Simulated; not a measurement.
# Tl3Ca3As3, PBE0: a self-consistent calculation at fixed positions

Program: an electronic-structure code (development build), plane waves with its own PAW datasets. The cell is a known structure type with other elements put in, at an estimated volume. It was generated, and needn't be a real material.

## Input

Lengths are in Å, energies in eV and positions fractional. Keys for the starting density, mixing and convergence are left out.

```yaml
crystal:
  lattice:
    - [7.482373, 0.0, 0.0]
    - [-3.741187, 6.479928, 0.0]
    - [0.0, 0.0, 4.434999]
  atoms:
    - { symbol: Tl, position: [0.2492, 0.0, 0.0] }
    - { symbol: Tl, position: [0.7508, 0.7508, 0.0] }
    - { symbol: Tl, position: [0.0, 0.2492, 0.0] }
    - { symbol: Ca, position: [0.5854, 0.0, 0.5] }
    - { symbol: Ca, position: [0.4146, 0.4146, 0.5] }
    - { symbol: Ca, position: [0.0, 0.5854, 0.5] }
    - { symbol: As, position: [0.3333, 0.6667, 0.0] }
    - { symbol: As, position: [0.6667, 0.3333, 0.0] }
    - { symbol: As, position: [0.0, 0.0, 0.5] }
kpoints:
  mp_grid: { grid: [2, 2, 2], shift: [0, 0, 0] }
magnetization:
  spin_polarized: false
scf:
  occupations: { method: fermi_dirac }
hamiltonian:
  pseudopotentials: { kind: paw }
  xc: pbe0
basis:
  ecutwfc: 420
```

## Result

The hybrid ran on the mesh above. Its free energy and density were then corrected to a 3×3×4 mesh, by adding the change that a PBE run showed between the two meshes.

- Free energy: -54363.1540 eV per cell, -6040.3504 eV per atom (its zero depends on the PAW datasets)
- Valence electrons: 114
- k-points at the start of the run: 6
- Spin: not polarised

Electrons near each atom are the smooth valence density's integral over a sphere (radii in Å: Tl 1.40, Ca 1.40, As 1.40). The spheres may overlap, only waves up to 11 Å⁻¹ are summed, and the values aren't ionic charges.

| Atom | Electrons |
|---|---|
| Tl 1 | 11.43 |
| Tl 2 | 11.42 |
| Tl 3 | 11.43 |
| Ca 4 | 8.40 |
| Ca 5 | 8.39 |
| Ca 6 | 8.40 |
| As 7 | 14.10 |
| As 8 | 14.10 |
| As 9 | 14.08 |

Long-wave Fourier components of the smooth valence density, as its integral over the cell times exp(-iG·r), in electrons:

| h k l | d, Å | Re | Im |
|---|---|---|---|
| 0 1 0 | 6.480 | 5.17 | -0.01 |
| 1 0 0 | 6.480 | 5.17 | -0.01 |
| 1 -1 0 | 6.480 | 5.16 | 0.00 |
| 0 0 1 | 4.435 | 19.3 | 0.00 |
| 1 1 0 | 3.741 | 18.0 | -4.43 |
| 1 -2 0 | 3.741 | 17.9 | -4.41 |
| 2 -1 0 | 3.741 | 17.9 | 4.41 |
| 0 1 1 | 3.660 | -9.66 | -0.02 |
| 0 1 -1 | 3.660 | -9.66 | -0.02 |
| 1 0 1 | 3.660 | -9.66 | -0.02 |
| 1 0 -1 | 3.660 | -9.66 | -0.02 |
| 1 -1 1 | 3.660 | -9.65 | 0.00 |
| 1 -1 -1 | 3.660 | -9.65 | 0.00 |
| 0 2 0 | 3.240 | 3.98 | 0.02 |

This state isn't known to be the ground state.
